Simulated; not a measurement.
# GeK2I6, r2SCAN: a self-consistent calculation at fixed positions

Program: an electronic-structure code (development build), plane waves with its own PAW datasets. The cell is a known structure type with other elements put in, at an estimated volume. It was generated, and needn't be a real material.

## Input

Lengths are in Å, energies in eV and positions fractional. Keys for the starting density, mixing and convergence are left out.

```yaml
crystal:
  lattice:
    - [0.0, 5.588153, 5.588153]
    - [5.588153, 0.0, 5.588153]
    - [5.588153, 5.588153, 0.0]
  atoms:
    - { symbol: Ge, position: [0.0, 0.0, 0.0] }
    - { symbol: K, position: [0.25, 0.25, 0.25] }
    - { symbol: K, position: [0.75, 0.75, 0.75] }
    - { symbol: I, position: [0.76, 0.24, 0.24] }
    - { symbol: I, position: [0.24, 0.76, 0.24] }
    - { symbol: I, position: [0.24, 0.76, 0.76] }
    - { symbol: I, position: [0.76, 0.24, 0.76] }
    - { symbol: I, position: [0.24, 0.24, 0.76] }
    - { symbol: I, position: [0.76, 0.76, 0.24] }
kpoints:
  mp_grid: { grid: [3, 3, 3], shift: [0.0, 0.0, 0.0] }
magnetization:
  spin_polarized: false
scf:
  occupations: { method: fermi_dirac, width: 0.0246 }
  lower_state_search: "off"
hamiltonian:
  pseudopotentials: { kind: paw }
  xc: r2scan
basis:
  ecutwfc: 500
```

## Result

- Free energy: -52563.2098 eV per cell, -5840.3566 eV per atom (its zero depends on the PAW datasets)
- Energy extrapolated to zero smearing: -52563.2070 eV per cell
- Valence electrons: 134
- k-points at the start of the run: 4
- Spin: not polarised

Electrons near each atom are the smooth valence density's integral over a sphere (radii in Å: Ge 1.40, K 1.40, I 1.40). The spheres may overlap, only waves up to 11 Å⁻¹ are summed, and the values aren't ionic charges.

| Atom | Electrons |
|---|---|
| Ge 1 | 12.87 |
| K 2 | 7.80 |
| K 3 | 7.80 |
| I 4 | 15.13 |
| I 5 | 15.13 |
| I 6 | 15.13 |
| I 7 | 15.13 |
| I 8 | 15.13 |
| I 9 | 15.13 |

Long-wave Fourier components of the smooth valence density, as its integral over the cell times exp(-iG·r), in electrons:

| h k l | d, Å | Re | Im |
|---|---|---|---|
| 0 0 1 | 6.453 | 18.2 | 0.00 |
| 0 1 0 | 6.453 | 18.2 | 0.00 |
| 1 0 0 | 6.453 | 18.2 | 0.00 |
| 1 1 1 | 6.453 | 18.2 | 0.00 |
| 0 1 1 | 5.588 | 26.7 | 0.00 |
| 1 0 1 | 5.588 | 26.7 | 0.00 |
| 1 1 0 | 5.588 | 26.7 | 0.00 |
| 0 1 -1 | 3.951 | -1.37 | 0.00 |
| 1 0 -1 | 3.951 | -1.37 | 0.00 |
| 1 1 2 | 3.951 | -1.37 | 0.00 |
| 1 2 1 | 3.951 | -1.37 | 0.00 |
| 1 -1 0 | 3.951 | -1.37 | 0.00 |
| 2 1 1 | 3.951 | -1.37 | 0.00 |
| 0 1 2 | 3.370 | 8.80 | 0.00 |

This state isn't known to be the ground state.
